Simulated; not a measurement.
# CeB2Cr2C, r2SCAN: a self-consistent calculation at fixed positions

Program: an electronic-structure code (development build), plane waves with its own PAW datasets. The cell is a known structure type with other elements put in, at an estimated volume. It was generated, and needn't be a real material.

## Input

Lengths are in Å, energies in eV and positions fractional. Keys for the starting density, mixing and convergence are left out.

```yaml
crystal:
  lattice:
    - [3.800411, 0.0, 0.0]
    - [0.0, 3.800411, 0.0]
    - [0.0, 0.0, 5.005673]
  atoms:
    - { symbol: Ce, position: [0.0, 0.0, 0.0] }
    - { symbol: B, position: [0.5, 0.5, 0.224] }
    - { symbol: B, position: [0.5, 0.5, 0.776] }
    - { symbol: Cr, position: [0.0, 0.5, 0.5] }
    - { symbol: Cr, position: [0.5, 0.0, 0.5] }
    - { symbol: C, position: [0.0, 0.0, 0.5] }
kpoints:
  mp_grid: { grid: [5, 5, 4], shift: [0.0, 0.0, 0.5] }
magnetization:
  spin_polarized: false
scf:
  occupations: { method: fermi_dirac }
  lower_state_search: standard
hamiltonian:
  pseudopotentials: { kind: paw }
  xc: r2scan
basis:
  ecutwfc: 500
```

## Result

- Free energy: -13920.5090 eV per cell, -2320.0848 eV per atom (its zero depends on the PAW datasets)
- Energy extrapolated to zero smearing: -13920.4242 eV per cell
- Valence electrons: 50
- k-points at the start of the run: 12
- Spin: not polarised

Electrons near each atom are the smooth valence density's integral over a sphere (radii in Å: Ce 1.40, B 1.15, Cr 1.40, C 1.06). The spheres may overlap, only waves up to 11 Å⁻¹ are summed, and the values aren't ionic charges.

| Atom | Electrons |
|---|---|
| Ce 1 | 9.41 |
| B 2 | 2.62 |
| B 3 | 2.62 |
| Cr 4 | 14.26 |
| Cr 5 | 14.26 |
| C 6 | 4.25 |

Long-wave Fourier components of the smooth valence density, as its integral over the cell times exp(-iG·r), in electrons:

| h k l | d, Å | Re | Im |
|---|---|---|---|
| 0 0 1 | 5.006 | -18.2 | 0.00 |
| 0 1 0 | 3.800 | 5.57 | 0.00 |
| 1 0 0 | 3.800 | 5.57 | 0.00 |
| 0 1 1 | 3.027 | 1.74 | 0.00 |
| 0 1 -1 | 3.027 | 1.74 | 0.00 |
| 1 0 1 | 3.027 | 1.74 | 0.00 |
| 1 0 -1 | 3.027 | 1.74 | 0.00 |
| 1 1 0 | 2.687 | -9.36 | 0.00 |
| 1 -1 0 | 2.687 | -9.36 | 0.00 |
| 0 0 2 | 2.503 | 19.4 | 0.00 |
| 1 1 1 | 2.368 | 16.7 | 0.00 |
| 1 1 -1 | 2.368 | 16.7 | 0.00 |
| 1 -1 1 | 2.368 | 16.7 | 0.00 |
| 1 -1 -1 | 2.368 | 16.7 | 0.00 |

This state isn't known to be the ground state.
